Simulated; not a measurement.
# Pd12Ge6Ca12, r2SCAN: a self-consistent calculation at fixed positions

Program: an electronic-structure code (development build), plane waves with its own PAW datasets. The cell is a slab in vacuum. It was generated, and needn't be a real material.

## Input

Lengths are in Å, energies in eV and positions fractional. Keys for the starting density, mixing and convergence are left out.

```yaml
crystal:
  lattice:
    - [5.727925, 0.0, 0.0]
    - [2.928589, 7.837744, 0.0]
    - [0.0, 0.0, 31.38268435]
  atoms:
    - { symbol: Pd, position: [0.925461, 0.290586, 0.40088352] }
    - { symbol: Pd, position: [0.41808, 0.346089, 0.56199855] }
    - { symbol: Pd, position: [0.904089, 0.36557, 0.72270303] }
    - { symbol: Pd, position: [0.672439, 0.759846, 0.30250366] }
    - { symbol: Pd, position: [0.193614, 0.784926, 0.46422547] }
    - { symbol: Pd, position: [0.672053, 0.83237, 0.62475681] }
    - { symbol: Pd, position: [0.948259, 0.809615, 0.38806871] }
    - { symbol: Pd, position: [0.398694, 0.833315, 0.54586875] }
    - { symbol: Pd, position: [0.92177, 0.84289, 0.70324009] }
    - { symbol: Pd, position: [0.171925, 0.261073, 0.32483147] }
    - { symbol: Pd, position: [0.680497, 0.293012, 0.48544113] }
    - { symbol: Pd, position: [0.15182, 0.330415, 0.64522802] }
    - { symbol: Ge, position: [0.305402, 0.022486, 0.27085] }
    - { symbol: Ge, position: [0.795764, 0.042761, 0.43666753] }
    - { symbol: Ge, position: [0.307717, 0.06351, 0.59422354] }
    - { symbol: Ge, position: [0.775596, 0.526383, 0.35526498] }
    - { symbol: Ge, position: [0.299426, 0.546057, 0.51219443] }
    - { symbol: Ge, position: [0.819449, 0.609808, 0.67410338] }
    - { symbol: Ca, position: [0.316969, 0.448377, 0.40983344] }
    - { symbol: Ca, position: [0.847549, 0.475856, 0.56395985] }
    - { symbol: Ca, position: [0.342783, 0.512825, 0.72915] }
    - { symbol: Ca, position: [0.270166, 0.602164, 0.29810125] }
    - { symbol: Ca, position: [0.753387, 0.626078, 0.46313476] }
    - { symbol: Ca, position: [0.22934, 0.688653, 0.61858602] }
    - { symbol: Ca, position: [0.333836, 0.934006, 0.37322665] }
    - { symbol: Ca, position: [0.836992, 0.972649, 0.5455093] }
    - { symbol: Ca, position: [0.324558, 0.017653, 0.70859223] }
    - { symbol: Ca, position: [0.751867, 0.114926, 0.3288431] }
    - { symbol: Ca, position: [0.246926, 0.157226, 0.48832248] }
    - { symbol: Ca, position: [0.773252, 0.190069, 0.64913578] }
kpoints:
  mp_grid: { grid: [4, 3, 1], shift: [0.0, 0.0, 0.0] }
magnetization:
  spin_polarized: false
scf:
  occupations: { method: gaussian, width: 0.0439 }
  lower_state_search: "off"
hamiltonian:
  pseudopotentials: { kind: paw }
  xc: r2scan
efield:
  axis: 3
  dipole_correction: true
  amplitude: 0.053
basis:
  ecutwfc: 500
```

## Result

- Free energy: -131521.9772 eV per cell, -4384.0659 eV per atom (its zero depends on the PAW datasets)
- Energy extrapolated to zero smearing: -131521.9711 eV per cell
- Valence electrons: 420
- k-points at the start of the run: 7
- Spin: not polarised

Electrons near each atom are the smooth valence density's integral over a sphere (radii in Å: Pd 1.40, Ge 1.40, Ca 1.40). The spheres may overlap, only waves up to 11 Å⁻¹ are summed, and the values aren't ionic charges.

| Atom | Electrons |
|---|---|
| Pd 1 | 17.41 |
| Pd 2 | 17.46 |
| Pd 3 | 17.27 |
| Pd 4 | 17.28 |
| Pd 5 | 17.38 |
| Pd 6 | 17.45 |
| Pd 7 | 17.35 |
| Pd 8 | 17.39 |
| Pd 9 | 17.29 |
| Pd 10 | 17.31 |
| Pd 11 | 17.42 |
| Pd 12 | 17.33 |
| Ge 13 | 12.69 |
| Ge 14 | 13.04 |
| Ge 15 | 13.07 |
| Ge 16 | 13.02 |
| Ge 17 | 13.30 |
| Ge 18 | 13.19 |
| Ca 19 | 8.39 |
| Ca 20 | 8.40 |
| Ca 21 | 8.30 |
| Ca 22 | 8.29 |
| Ca 23 | 8.39 |
| Ca 24 | 8.40 |
| Ca 25 | 8.45 |
| Ca 26 | 8.39 |
| Ca 27 | 8.31 |
| Ca 28 | 8.35 |
| Ca 29 | 8.38 |
| Ca 30 | 8.41 |

Long-wave Fourier components of the smooth valence density, as its integral over the cell times exp(-iG·r), in electrons:

| h k l | d, Å | Re | Im |
|---|---|---|---|
| 0 0 1 | 31.383 | -276 | 11.1 |
| 0 0 2 | 15.691 | 16.8 | -2.41 |
| 0 0 3 | 10.461 | 86.7 | -9.84 |
| 0 0 4 | 7.846 | -12.6 | 2.69 |
| 0 1 0 | 7.838 | -1.72 | 4.41 |
| 0 1 1 | 7.604 | 3.40 | -17.7 |
| 0 1 -1 | 7.604 | -0.73 | 15.8 |
| 0 1 2 | 7.012 | 3.05 | -4.14 |
| 0 1 -2 | 7.012 | -4.30 | -6.77 |
| 0 0 5 | 6.277 | -51.8 | 12.0 |
| 0 1 3 | 6.272 | -5.74 | 24.4 |
| 0 1 -3 | 6.272 | 8.61 | -12.1 |
| 0 1 4 | 5.545 | -7.95 | -3.26 |
| 0 1 -4 | 5.545 | -4.92 | 6.57 |

This state isn't known to be the ground state.
